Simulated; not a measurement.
# O, PBE: a self-consistent calculation at fixed positions

Program: an electronic-structure code (development build), plane waves with its own PAW datasets. The system is an isolated atom, molecule or cluster in a periodic box.

## Input

Lengths are in Å, energies in eV and positions fractional. Keys for the starting density, mixing and convergence are left out.

```yaml
crystal:
  lattice:
    - [8.297079, 0.0, 0.0]
    - [0.0, 8.570698, 0.0]
    - [0.0, 0.0, 6.190019]
  atoms:
    - { symbol: O, position: [0.830291, 0.825736, 0.008158] }
kpoints:
  mp_grid: { grid: [1, 1, 1], shift: [0.0, 0.0, 0.0] }
magnetization:
  spin_polarized: false
scf:
  occupations: { method: fermi_dirac }
  lower_state_search: "off"
hamiltonian:
  pseudopotentials: { kind: paw }
  xc: pbe
basis:
  ecutwfc: 420
```

## Result

- Free energy: -560.3363 eV per cell, -560.3363 eV per atom (its zero depends on the PAW datasets)
- Energy extrapolated to zero smearing: -560.1454 eV per cell
- Valence electrons: 6
- k-points at the start of the run: 1
- Spin: not polarised

Electrons near each atom are the smooth valence density's integral over a sphere (radii in Å: O 0.95). The spheres may overlap, only waves up to 11 Å⁻¹ are summed, and the values aren't ionic charges.

| Atom | Electrons |
|---|---|
| O 1 | 5.00 |

Long-wave Fourier components of the smooth valence density, as its integral over the cell times exp(-iG·r), in electrons:

| h k l | d, Å | Re | Im |
|---|---|---|---|
| 0 1 0 | 8.571 | 2.62 | 5.08 |
| 1 0 0 | 8.297 | 2.76 | 4.99 |
| 0 0 1 | 6.190 | 5.47 | -0.28 |
| 1 1 0 | 5.961 | -3.03 | 4.52 |
| 1 -1 0 | 5.961 | 5.43 | -0.16 |
| 0 1 1 | 5.018 | 2.63 | 4.52 |
| 0 1 -1 | 5.018 | 2.15 | 4.76 |
| 1 0 1 | 4.961 | 2.75 | 4.43 |
| 1 0 -1 | 4.961 | 2.28 | 4.69 |
| 1 1 1 | 4.294 | -2.56 | 4.28 |
| 1 1 -1 | 4.294 | -2.98 | 3.99 |
| 1 -1 1 | 4.294 | 4.97 | -0.40 |
| 1 -1 -1 | 4.294 | 4.98 | 0.11 |
| 0 2 0 | 4.285 | -2.89 | 4.06 |

This state isn't known to be the ground state.
